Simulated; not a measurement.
# Fe6Si2, r2SCAN: a self-consistent calculation at fixed positions

Program: an electronic-structure code (development build), plane waves with its own PAW datasets. The cell matches entry 9014751 of the Crystallography Open Database, at 1.014 times its volume per atom.

## Input

Lengths are in Å, energies in eV and positions fractional. Keys for the starting density, mixing and convergence are left out.

```yaml
crystal:
  lattice:
    - [0.0, 5.67024995, 5.67024995]
    - [2.83512497, 0.0, 2.83512497]
    - [2.83512497, 2.83512497, 0.0]
  atoms:
    - { symbol: Fe, position: [0.25, 0.5, 0.5] }
    - { symbol: Fe, position: [0.75, 0.5, 0.5] }
    - { symbol: Fe, position: [0.125, 0.25, 0.25] }
    - { symbol: Fe, position: [0.625, 0.25, 0.25] }
    - { symbol: Fe, position: [0.375, 0.75, 0.75] }
    - { symbol: Fe, position: [0.875, 0.75, 0.75] }
    - { symbol: Si, position: [0.0, 0.0, 0.0] }
    - { symbol: Si, position: [0.5, 0.0, 0.0] }
kpoints:
  mp_grid: { grid: [3, 6, 6], shift: [0.5, 0.0, 0.0] }
magnetization:
  spin_polarized: true
scf:
  occupations: { method: fermi_dirac }
hamiltonian:
  pseudopotentials: { kind: paw }
  xc: r2scan
basis:
  ecutwfc: 500
```

## Result

- Free energy: -28195.1645 eV per cell, -3524.3956 eV per atom (its zero depends on the PAW datasets)
- Energy extrapolated to zero smearing: -28195.0627 eV per cell
- Valence electrons: 104
- k-points at the start of the run: 56 (the crystal's symmetry wasn't imposed)
- Spin: collinear
- Total spin moment of the cell: about 13.6 μB

Electrons near each atom are the smooth valence density's integral over a sphere (radii in Å: Fe 1.40, Si 1.40). The spheres may overlap, only waves up to 11 Å⁻¹ are summed, and the values aren't ionic charges. The spin moments are the program's own, from other spheres that don't overlap.

| Atom | Electrons | Spin moment, μB |
|---|---|---|
| Fe 1 | 16.01 | 2.67 |
| Fe 2 | 16.01 | 2.67 |
| Fe 3 | 16.12 | 2.25 |
| Fe 4 | 16.12 | 2.25 |
| Fe 5 | 16.12 | 2.25 |
| Fe 6 | 16.12 | 2.25 |
| Si 7 | 3.84 | -0.09 |
| Si 8 | 3.84 | -0.09 |

Long-wave Fourier components of the smooth valence density, as its integral over the cell times exp(-iG·r), in electrons:

| h k l | d, Å | Re | Im |
|---|---|---|---|
| 2 0 0 | 3.274 | -21.3 | 0.00 |
| 2 1 1 | 3.274 | -21.3 | 0.00 |
| 0 0 1 | 3.274 | -21.3 | 0.00 |
| 0 1 0 | 3.274 | -21.3 | 0.00 |
| 2 0 1 | 2.835 | -20.5 | 0.00 |
| 2 1 0 | 2.835 | -20.5 | 0.00 |
| 0 1 1 | 2.835 | -20.5 | 0.00 |
| 4 1 1 | 2.005 | 50.3 | 0.00 |
| 2 0 -1 | 2.005 | 50.3 | 0.00 |
| 2 -1 0 | 2.005 | 50.3 | 0.00 |
| 2 2 1 | 2.005 | 50.3 | 0.00 |
| 0 1 -1 | 2.005 | 50.3 | 0.00 |
| 2 1 2 | 2.005 | 50.3 | 0.00 |
| 4 0 1 | 1.710 | -14.5 | 0.00 |

This state isn't known to be the ground state.
